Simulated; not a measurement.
# O2Cd, r2SCAN: a self-consistent calculation at fixed positions

Program: an electronic-structure code (development build), plane waves with its own PAW datasets. The system is an isolated atom, molecule or cluster in a periodic box.

## Input

Lengths are in Å, energies in eV and positions fractional. Keys for the starting density, mixing and convergence are left out.

```yaml
crystal:
  lattice:
    - [12.793576, 0.0, 0.0]
    - [0.0, 13.198793, 0.0]
    - [0.0, 0.0, 14.385735]
  atoms:
    - { symbol: O, position: [0.449446078, 0.43564761, 0.600296933] }
    - { symbol: Cd, position: [0.504304678, 0.507790382, 0.505090503] }
    - { symbol: O, position: [0.550553922, 0.56435239, 0.399703067] }
kpoints:
  mp_grid: { grid: [1, 1, 1], shift: [0.0, 0.0, 0.0] }
magnetization:
  spin_polarized: false
scf:
  occupations: { method: gaussian, width: 0.0289 }
  lower_state_search: "off"
hamiltonian:
  pseudopotentials: { kind: paw }
  xc: r2scan
basis:
  ecutwfc: 500
```

## Result

- Free energy: -9395.8656 eV per cell, -3131.9552 eV per atom (its zero depends on the PAW datasets)
- Energy extrapolated to zero smearing: -9395.8493 eV per cell
- Valence electrons: 32
- k-points at the start of the run: 1
- Spin: not polarised

Electrons near each atom are the smooth valence density's integral over a sphere (radii in Å: O 0.95, Cd 1.40). The spheres may overlap, only waves up to 11 Å⁻¹ are summed, and the values aren't ionic charges.

| Atom | Electrons |
|---|---|
| O 1 | 5.46 |
| Cd 2 | 19.57 |
| O 3 | 5.48 |

Long-wave Fourier components of the smooth valence density, as its integral over the cell times exp(-iG·r), in electrons:

| h k l | d, Å | Re | Im |
|---|---|---|---|
| 0 0 1 | 14.386 | -29.0 | 0.60 |
| 0 1 0 | 13.199 | -30.3 | 0.92 |
| 1 0 0 | 12.794 | -30.6 | 0.51 |
| 0 1 1 | 9.726 | 30.4 | -1.50 |
| 0 1 -1 | 9.726 | 24.7 | -0.32 |
| 1 0 1 | 9.560 | 30.1 | -1.09 |
| 1 0 -1 | 9.560 | 25.6 | 0.09 |
| 1 1 0 | 9.186 | 27.5 | -1.40 |
| 1 -1 0 | 9.186 | 30.6 | 0.40 |
| 1 1 1 | 7.742 | -30.0 | 1.95 |
| 1 1 -1 | 7.742 | -20.7 | 0.80 |
| 1 -1 1 | 7.742 | -27.2 | 0.18 |
| 1 -1 -1 | 7.742 | -28.4 | -0.98 |
| 0 0 2 | 7.193 | 21.5 | -1.15 |

This state isn't known to be the ground state.
